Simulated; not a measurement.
# Cu2Na2Te2, PBE with spin-orbit coupling: a self-consistent calculation at fixed positions

Program: an electronic-structure code (development build), plane waves with its own PAW datasets. The cell is strained, with displaced atoms. It was generated, and needn't be a real material.

## Input

Lengths are in Å, energies in eV and positions fractional. Keys for the starting density, mixing and convergence are left out.

```yaml
crystal:
  lattice:
    - [4.34493, 0.069684, 0.019352]
    - [0.069684, 4.539517, 0.019866]
    - [0.031415, 0.032249, 7.153142]
  atoms:
    - { symbol: Cu, position: [0.759024, 0.238243, 0.471644] }
    - { symbol: Cu, position: [0.254796, 0.760024, 0.483488] }
    - { symbol: Na, position: [0.23329, 0.262393, 0.199943] }
    - { symbol: Na, position: [0.758243, 0.761518, 0.81171] }
    - { symbol: Te, position: [0.278024, 0.263652, 0.735507] }
    - { symbol: Te, position: [0.768149, 0.761847, 0.25936] }
kpoints:
  mp_grid: { grid: [4, 4, 3], shift: [0.0, 0.0, 0.5] }
magnetization:
  noncollinear: true
  spin_orbit: true
scf:
  occupations: { method: fermi_dirac, width: 0.0841 }
hamiltonian:
  pseudopotentials: { kind: paw_fr }
  xc: pbe
basis:
  ecutwfc: 420
```

## Result

- Free energy: -30191.8264 eV per cell, -5031.9711 eV per atom (its zero depends on the PAW datasets)
- Energy extrapolated to zero smearing: -30191.8262 eV per cell
- Valence electrons: 88
- k-points at the start of the run: 26
- Spin: spinor wavefunctions, with every site's spin moment under 0.01 μB

Electrons near each atom are the smooth valence density's integral over a sphere (radii in Å: Cu 1.40, Na 1.40, Te 1.40). The spheres may overlap, only waves up to 11 Å⁻¹ are summed, and the values aren't ionic charges.

| Atom | Electrons |
|---|---|
| Cu 1 | 18.33 |
| Cu 2 | 18.33 |
| Na 3 | 8.31 |
| Na 4 | 8.27 |
| Te 5 | 14.11 |
| Te 6 | 14.20 |

Long-wave Fourier components of the smooth valence density, as the integral over the cell of the density times exp(-iG·r), in electrons:

| h k l | d, Å | Re | Im |
|---|---|---|---|
| 0 0 1 | 7.153 | -32.1 | -5.26 |
| 0 1 0 | 4.538 | 2.12 | 0.00 |
| 1 0 0 | 4.343 | 0.88 | 0.10 |
| 0 1 1 | 3.847 | 5.71 | -0.41 |
| 0 1 -1 | 3.817 | -9.82 | 1.79 |
| 1 0 1 | 3.727 | 9.70 | -2.65 |
| 1 0 -1 | 3.698 | -9.49 | 4.72 |
| 0 0 2 | 3.576 | -2.33 | 8.82 |
| 1 1 0 | 3.188 | -2.96 | 3.96 |
| 1 -1 0 | 3.090 | 3.12 | 1.55 |
| 1 1 1 | 2.925 | -33.3 | -2.64 |
| 1 1 -1 | 2.898 | -29.8 | 4.67 |
| 1 -1 1 | 2.837 | 32.8 | 3.01 |
| 1 -1 -1 | 2.836 | 29.3 | -4.71 |

This state isn't known to be the ground state.
